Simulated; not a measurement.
# SrO3Ni, PBE: a self-consistent calculation at fixed positions

Program: an electronic-structure code (development build), plane waves with its own PAW datasets. The cell is a known structure type with other elements put in, at an estimated volume. It was generated, and needn't be a real material.

## Input

Lengths are in Å, energies in eV and positions fractional. Keys for the starting density, mixing and convergence are left out.

```yaml
crystal:
  lattice:
    - [3.859162, 0.0, 0.0]
    - [0.0, 3.859162, 0.0]
    - [0.0, 0.0, 3.859162]
  atoms:
    - { symbol: Sr, position: [0.5, 0.5, 0.5] }
    - { symbol: O, position: [0.5, 0.0, 0.0] }
    - { symbol: O, position: [0.0, 0.5, 0.0] }
    - { symbol: O, position: [0.0, 0.0, 0.5] }
    - { symbol: Ni, position: [0.0, 0.0, 0.0] }
kpoints:
  mp_grid: { grid: [5, 5, 5], shift: [0.5, 0.5, 0.5] }
magnetization:
  spin_polarized: false
scf:
  occupations: { method: fermi_dirac }
  lower_state_search: "off"
hamiltonian:
  pseudopotentials: { kind: paw }
  xc: pbe
basis:
  ecutwfc: 420
```

## Result

- Free energy: -11086.2919 eV per cell, -2217.2584 eV per atom (its zero depends on the PAW datasets)
- Energy extrapolated to zero smearing: -11086.1845 eV per cell
- Valence electrons: 46
- k-points at the start of the run: 10
- Spin: not polarised

Electrons near each atom are the smooth valence density's integral over a sphere (radii in Å: Sr 1.40, O 0.95, Ni 1.38). The spheres may overlap, only waves up to 11 Å⁻¹ are summed, and the values aren't ionic charges.

| Atom | Electrons |
|---|---|
| Sr 1 | 8.00 |
| O 2 | 5.61 |
| O 3 | 5.61 |
| O 4 | 5.61 |
| Ni 5 | 18.48 |

Long-wave Fourier components of the smooth valence density, as the integral over the cell of the density times exp(-iG·r), in electrons:

| h k l | d, Å | Re | Im |
|---|---|---|---|
| 0 0 1 | 3.859 | 13.8 | 0.00 |
| 0 1 0 | 3.859 | 13.8 | 0.00 |
| 1 0 0 | 3.859 | 13.8 | 0.00 |
| 0 1 1 | 2.729 | 12.7 | 0.00 |
| 0 1 -1 | 2.729 | 12.7 | 0.00 |
| 1 0 1 | 2.729 | 12.7 | 0.00 |
| 1 0 -1 | 2.729 | 12.7 | 0.00 |
| 1 1 0 | 2.729 | 12.7 | 0.00 |
| 1 -1 0 | 2.729 | 12.7 | 0.00 |
| 1 1 1 | 2.228 | -1.93 | 0.00 |
| 1 1 -1 | 2.228 | -1.93 | 0.00 |
| 1 -1 1 | 2.228 | -1.93 | 0.00 |
| 1 -1 -1 | 2.228 | -1.93 | 0.00 |
| 0 0 2 | 1.930 | 20.7 | 0.00 |

This state isn't known to be the ground state. Spin polarisation was switched off, and a magnetic state may lie much lower.
